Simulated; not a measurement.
# YP2, a composed functional: a self-consistent calculation at fixed positions

Program: an electronic-structure code (development build), plane waves with its own PAW datasets. The cell is a known structure type with other elements put in, at an estimated volume, with no exact symmetry. It was generated, and needn't be a real material.

## Input

Lengths are in Å, energies in eV and positions fractional. Keys for the starting density, mixing and convergence are left out.

```yaml
crystal:
  lattice:
    - [-0.06912859, 4.1799074, 0.15031284]
    - [4.29514499, -0.06912859, -0.02104555]
    - [2.13071731, 1.92890872, -3.62473414]
  atoms:
    - { symbol: "Y", position: [0.963337, 0.984501, 0.006065] }
    - { symbol: P, position: [0.415275, 0.420672, 0.224847] }
    - { symbol: P, position: [0.642541, 0.620688, 0.753976] }
kpoints:
  mp_grid: { grid: [5, 5, 5], shift: [0.0, 0.0, 0.5] }
magnetization:
  spin_polarized: false
scf:
  occupations: { method: cold, width: 0.0104 }
  lower_state_search: "off"
hamiltonian:
  pseudopotentials: { kind: paw }
  xc: { exchange: { slater: 0.12, rpbe: 0.88 }, correlation: lyp }
basis:
  ecutwfc: 420
```

## Result

- Free energy: -5343.7101 eV per cell, -1781.2367 eV per atom (its zero depends on the PAW datasets)
- Energy extrapolated to zero smearing: -5343.7101 eV per cell
- Valence electrons: 21
- k-points at the start of the run: 63
- Spin: not polarised

Electrons near each atom are the smooth valence density's integral over a sphere (radii in Å: Y 1.40, P 1.39). The spheres may overlap, only waves up to 11 Å⁻¹ are summed, and the values aren't ionic charges.

| Atom | Electrons |
|---|---|
| Y 1 | 8.86 |
| P 2 | 5.24 |
| P 3 | 5.26 |

Long-wave Fourier components of the smooth valence density, as its integral over the cell times exp(-iG·r), in electrons:

| h k l | d, Å | Re | Im |
|---|---|---|---|
| 1 0 0 | 3.743 | 2.37 | 2.30 |
| 0 1 1 | 3.722 | 3.00 | 0.64 |
| 0 1 0 | 3.696 | 2.18 | 1.24 |
| 0 0 1 | 3.682 | 6.65 | -0.24 |
| 1 0 1 | 3.525 | 2.51 | 1.66 |
| 1 -1 0 | 3.041 | 9.10 | 0.53 |
| 1 1 1 | 2.945 | 8.27 | 0.66 |
| 1 -1 -1 | 2.413 | 4.02 | 0.67 |
| 1 1 0 | 2.351 | 4.07 | 1.02 |
| 1 -1 1 | 2.282 | 4.07 | 0.34 |
| 1 1 2 | 2.252 | 3.50 | 0.86 |
| 1 0 -1 | 2.183 | 3.79 | 0.71 |
| 0 2 1 | 2.147 | 4.35 | 0.28 |
| 0 1 2 | 2.139 | 3.89 | 0.07 |

This state isn't known to be the ground state.
